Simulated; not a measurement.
# H2Cr2Sr, a composed functional +U: a self-consistent calculation at fixed positions

Program: an electronic-structure code (development build), plane waves with its own PAW datasets. The cell is a known structure type with other elements put in, then strained and with its atoms displaced. It was generated, and needn't be a real material.

## Input

Lengths are in Å, energies in eV and positions fractional. Keys for the starting density, mixing and convergence are left out.

```yaml
crystal:
  lattice:
    - [2.17288, 3.834405, -0.021571]
    - [-2.16773, 3.831432, -0.003291]
    - [-0.019072, -0.014976, 4.483806]
  symmetry: { detect: false, time_reversal: true }
  atoms:
    - { symbol: H, position: [0.31446, 0.369749, 0.078134] }
    - { symbol: H, position: [0.653994, 0.670614, 0.880658] }
    - { symbol: Cr, position: [0.350257, 0.341852, 0.4493], spin: 3.0 }
    - { symbol: Cr, position: [0.646383, 0.686623, 0.532677], spin: 3.0 }
    - { symbol: Sr, position: [0.013239, 0.998796, 0.004492] }
kpoints:
  mp_grid: { grid: [5, 5, 4], shift: [0.5, 0.5, 0.5] }
magnetization:
  spin_polarized: true
scf:
  occupations: { method: cold, width: 0.2581 }
  lower_state_search: standard
hamiltonian:
  pseudopotentials: { kind: paw }
  xc:
    exchange: { pbe: { weight: 1.0, kappa: 1.258, mu: 0.1478 } }
    correlation: { pbe: 1.0 }
  hubbard:
    projectors: all-electron-ortho-atomic
    sites: [{ species: Cr, l: d, u_eff: 2.73 }]
basis:
  ecutwfc: 420
```

## Result

- Free energy: -10240.0659 eV per cell, -2048.0132 eV per atom (its zero depends on the PAW datasets)
- Energy extrapolated to zero smearing: -10240.0679 eV per cell
- Valence electrons: 40
- k-points at the start of the run: 50
- Spin: collinear
- Total spin moment of the cell: about 0.0 μB

Electrons near each atom are the smooth valence density's integral over a sphere (radii in Å: H 0.66, Cr 1.40, Sr 1.40). The spheres may overlap, only waves up to 11 Å⁻¹ are summed, and the values aren't ionic charges. The spin moments are the program's own, from other spheres that don't overlap.

| Atom | Electrons | Spin moment, μB |
|---|---|---|
| H 1 | 0.68 | -0.05 |
| H 2 | 0.72 | 0.04 |
| Cr 3 | 13.33 | 2.62 |
| Cr 4 | 13.41 | -2.41 |
| Sr 5 | 8.10 | 0.00 |

Long-wave Fourier components of the smooth valence density, as its integral over the cell times exp(-iG·r), in electrons:

| h k l | d, Å | Re | Im |
|---|---|---|---|
| 0 0 1 | 4.484 | -14.0 | -1.26 |
| 1 1 0 | 3.833 | -3.94 | 0.29 |
| 1 0 0 | 3.779 | -7.71 | -0.70 |
| 0 1 0 | 3.775 | -5.05 | 1.07 |
| 1 1 -1 | 2.923 | 6.42 | -0.46 |
| 1 0 -1 | 2.905 | 19.0 | -0.91 |
| 1 1 1 | 2.904 | 16.6 | -0.70 |
| 0 1 1 | 2.894 | 7.08 | -0.22 |
| 0 1 -1 | 2.882 | 16.7 | -1.66 |
| 1 0 1 | 2.875 | 9.77 | -0.33 |
| 0 0 2 | 2.242 | 16.3 | 1.41 |
| 2 1 0 | 2.203 | 18.4 | -1.36 |
| 1 2 0 | 2.201 | 18.4 | -2.82 |
| 1 -1 0 | 2.170 | 18.1 | 1.43 |

This state isn't known to be the ground state.
